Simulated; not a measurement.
# Ag, r2SCAN: a self-consistent calculation at fixed positions

Program: an electronic-structure code (development build), plane waves with its own PAW datasets. The cell is a known structure type with other elements put in, at an estimated volume. It was generated, and needn't be a real material.

## Input

Lengths are in Å, energies in eV and positions fractional. Keys for the starting density, mixing and convergence are left out.

```yaml
crystal:
  lattice:
    - [0.0, 2.207313, 2.207313]
    - [2.207313, 0.0, 2.207313]
    - [2.207313, 2.207313, 0.0]
  atoms:
    - { symbol: Ag, position: [0.0, 0.0, 0.0] }
kpoints:
  mp_grid: { grid: [7, 7, 7], shift: [0.0, 0.0, 0.0] }
magnetization:
  spin_polarized: false
scf:
  occupations: { method: cold, width: 0.0127 }
  lower_state_search: "off"
hamiltonian:
  pseudopotentials: { kind: paw }
  xc: r2scan
basis:
  ecutwfc: 500
```

## Result

- Free energy: -7603.7807 eV per cell, -7603.7807 eV per atom (its zero depends on the PAW datasets)
- Energy extrapolated to zero smearing: -7603.7806 eV per cell
- Valence electrons: 19
- k-points at the start of the run: 20
- Spin: not polarised

Electrons near each atom are the smooth valence density's integral over a sphere (radii in Å: Ag 1.40). The spheres may overlap, only waves up to 11 Å⁻¹ are summed, and the values aren't ionic charges.

| Atom | Electrons |
|---|---|
| Ag 1 | 17.90 |

Long-wave Fourier components of the smooth valence density, as its integral over the cell times exp(-iG·r), in electrons:

| h k l | d, Å | Re | Im |
|---|---|---|---|
| 0 0 1 | 2.549 | 11.0 | 0.00 |
| 0 1 0 | 2.549 | 11.0 | 0.00 |
| 1 0 0 | 2.549 | 11.0 | 0.00 |
| 1 1 1 | 2.549 | 11.0 | 0.00 |
| 0 1 1 | 2.207 | 9.52 | 0.00 |
| 1 0 1 | 2.207 | 9.52 | 0.00 |
| 1 1 0 | 2.207 | 9.52 | 0.00 |
| 0 1 -1 | 1.561 | 5.53 | 0.00 |
| 1 0 -1 | 1.561 | 5.53 | 0.00 |
| 1 1 2 | 1.561 | 5.53 | 0.00 |
| 1 2 1 | 1.561 | 5.53 | 0.00 |
| 1 -1 0 | 1.561 | 5.53 | 0.00 |
| 2 1 1 | 1.561 | 5.53 | 0.00 |
| 0 1 2 | 1.331 | 3.73 | 0.00 |

This state isn't known to be the ground state.
